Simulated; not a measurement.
# In4Pt6Se4, PBE: a self-consistent calculation at fixed positions

Program: an electronic-structure code (development build), plane waves with its own PAW datasets. The cell is a known structure type with other elements put in, then strained and with its atoms displaced. It was generated, and needn't be a real material.

## Input

Lengths are in Å, energies in eV and positions fractional. Keys for the starting density, mixing and convergence are left out.

```yaml
crystal:
  lattice:
    - [-4.255381, 4.270941, 4.227952]
    - [4.273095, -4.278924, 4.253649]
    - [4.258507, 4.28205, -4.235935]
  atoms:
    - { symbol: In, position: [0.499132, 0.996035, 0.485795] }
    - { symbol: In, position: [0.016191, 0.01451, 0.0149] }
    - { symbol: In, position: [0.005549, 0.486898, 0.498] }
    - { symbol: In, position: [0.508454, 0.507684, 0.026624] }
    - { symbol: Pt, position: [0.251861, 0.530745, 0.283177] }
    - { symbol: Pt, position: [0.756251, 0.967121, 0.20875] }
    - { symbol: Pt, position: [0.282435, 0.24242, 0.525839] }
    - { symbol: Pt, position: [0.221108, 0.74406, 0.954145] }
    - { symbol: Pt, position: [0.558683, 0.300311, 0.262074] }
    - { symbol: Pt, position: [0.961086, 0.225714, 0.744016] }
    - { symbol: Se, position: [0.93208, 0.48545, 0.986531] }
    - { symbol: Se, position: [0.998854, 0.954504, 0.495993] }
    - { symbol: Se, position: [0.546149, 0.560341, 0.544831] }
    - { symbol: Se, position: [0.496094, 0.990328, 0.932134] }
kpoints:
  mp_grid: { grid: [3, 3, 3], shift: [0.0, 0.0, 0.0] }
magnetization:
  spin_polarized: false
scf:
  occupations: { method: fermi_dirac }
  lower_state_search: "off"
hamiltonian:
  pseudopotentials: { kind: paw }
  xc: pbe
basis:
  ecutwfc: 420
```

## Result

- Free energy: -119410.1498 eV per cell, -8529.2964 eV per atom (its zero depends on the PAW datasets)
- Energy extrapolated to zero smearing: -119410.0654 eV per cell
- Valence electrons: 224
- k-points at the start of the run: 14
- Spin: not polarised

Electrons near each atom are the smooth valence density's integral over a sphere (radii in Å: In 1.40, Pt 1.40, Se 1.40). The spheres may overlap, only waves up to 11 Å⁻¹ are summed, and the values aren't ionic charges.

| Atom | Electrons |
|---|---|
| In 1 | 11.32 |
| In 2 | 11.32 |
| In 3 | 11.38 |
| In 4 | 11.32 |
| Pt 5 | 17.13 |
| Pt 6 | 17.10 |
| Pt 7 | 17.08 |
| Pt 8 | 17.06 |
| Pt 9 | 17.05 |
| Pt 10 | 17.13 |
| Se 11 | 15.33 |
| Se 12 | 15.45 |
| Se 13 | 15.44 |
| Se 14 | 15.31 |

Long-wave Fourier components of the smooth valence density, as its integral over the cell times exp(-iG·r), in electrons:

| h k l | d, Å | Re | Im |
|---|---|---|---|
| 0 0 1 | 6.043 | -2.38 | -16.8 |
| 1 -1 0 | 6.038 | -1.35 | 18.9 |
| 0 1 -1 | 6.028 | 0.90 | 15.0 |
| 0 1 0 | 6.027 | -1.92 | -16.4 |
| 1 0 0 | 6.017 | -0.04 | -12.6 |
| 1 0 -1 | 6.003 | -1.59 | -13.8 |
| 1 -1 1 | 4.277 | -36.0 | -7.88 |
| 1 -1 -1 | 4.266 | -35.2 | 7.57 |
| 1 1 -1 | 4.241 | -34.4 | 3.21 |
| 1 -2 1 | 3.489 | -6.62 | -17.3 |
| 1 0 1 | 3.486 | 9.67 | 23.8 |
| 1 -2 0 | 3.486 | 10.8 | 18.9 |
| 0 1 -2 | 3.486 | 8.84 | 19.7 |
| 0 1 1 | 3.486 | 5.54 | 23.9 |

This state isn't known to be the ground state.
